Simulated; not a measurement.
# S6La, PBE: a self-consistent calculation at fixed positions

Program: an electronic-structure code (development build), plane waves with its own PAW datasets. The system is an isolated atom, molecule or cluster in a periodic box.

## Input

Lengths are in Å, energies in eV and positions fractional. Keys for the starting density, mixing and convergence are left out.

```yaml
crystal:
  lattice:
    - [14.597162, 0.0, 0.0]
    - [0.0, 14.43362, 0.0]
    - [0.0, 0.0, 15.297509]
  atoms:
    - { symbol: S, position: [0.499350212, 0.601660305, 0.327065108], spin: 0.1429 }
    - { symbol: S, position: [0.667837656, 0.437331739, 0.390065533], spin: 0.1429 }
    - { symbol: S, position: [0.657065851, 0.665436752, 0.511501371], spin: 0.1429 }
    - { symbol: La, position: [0.522122217, 0.526483689, 0.49954117], spin: 0.1429 }
    - { symbol: S, position: [0.332162344, 0.500488357, 0.491551986], spin: 0.1429 }
    - { symbol: S, position: [0.492429544, 0.334563248, 0.551299914], spin: 0.1429 }
    - { symbol: S, position: [0.485620929, 0.562745366, 0.672934892], spin: 0.1429 }
kpoints:
  mp_grid: { grid: [1, 1, 1], shift: [0.0, 0.0, 0.0] }
magnetization:
  spin_polarized: true
scf:
  occupations: { method: gaussian, width: 0.164 }
hamiltonian:
  pseudopotentials: { kind: paw }
  xc: pbe
basis:
  ecutwfc: 420
```

## Result

- Free energy: -11655.1397 eV per cell, -1665.0200 eV per atom (its zero depends on the PAW datasets)
- Energy extrapolated to zero smearing: -11655.0871 eV per cell
- Valence electrons: 47
- k-points at the start of the run: 1
- Spin: collinear
- Total spin moment of the cell: about 9.0 μB

Electrons near each atom are the smooth valence density's integral over a sphere (radii in Å: S 1.32, La 1.40). The spheres may overlap, only waves up to 11 Å⁻¹ are summed, and the values aren't ionic charges. The spin moments are the program's own, from other spheres that don't overlap.

| Atom | Electrons | Spin moment, μB |
|---|---|---|
| S 1 | 4.86 | 1.20 |
| S 2 | 4.82 | 1.31 |
| S 3 | 4.88 | 1.12 |
| La 4 | 8.23 | 0.00 |
| S 5 | 4.88 | 1.13 |
| S 6 | 4.84 | 1.23 |
| S 7 | 4.91 | 1.06 |

Long-wave Fourier components of the smooth valence density, as its integral over the cell times exp(-iG·r), in electrons:

| h k l | d, Å | Re | Im |
|---|---|---|---|
| 0 0 1 | 15.297 | -37.3 | -1.78 |
| 1 0 0 | 14.597 | -36.5 | 5.42 |
| 0 1 0 | 14.434 | -37.2 | 5.19 |
| 1 0 1 | 10.561 | 31.2 | -4.46 |
| 1 0 -1 | 10.561 | 25.1 | -4.33 |
| 0 1 1 | 10.498 | 30.1 | -0.84 |
| 0 1 -1 | 10.498 | 28.4 | -4.68 |
| 1 1 0 | 10.263 | 26.4 | -6.53 |
| 1 -1 0 | 10.263 | 31.3 | 1.20 |
| 1 1 1 | 8.523 | -23.7 | 1.62 |
| 1 1 -1 | 8.523 | -14.7 | 4.70 |
| 1 -1 1 | 8.523 | -26.0 | 1.65 |
| 1 -1 -1 | 8.523 | -23.8 | -0.68 |
| 0 0 2 | 7.649 | 18.7 | 1.85 |

This state isn't known to be the ground state.
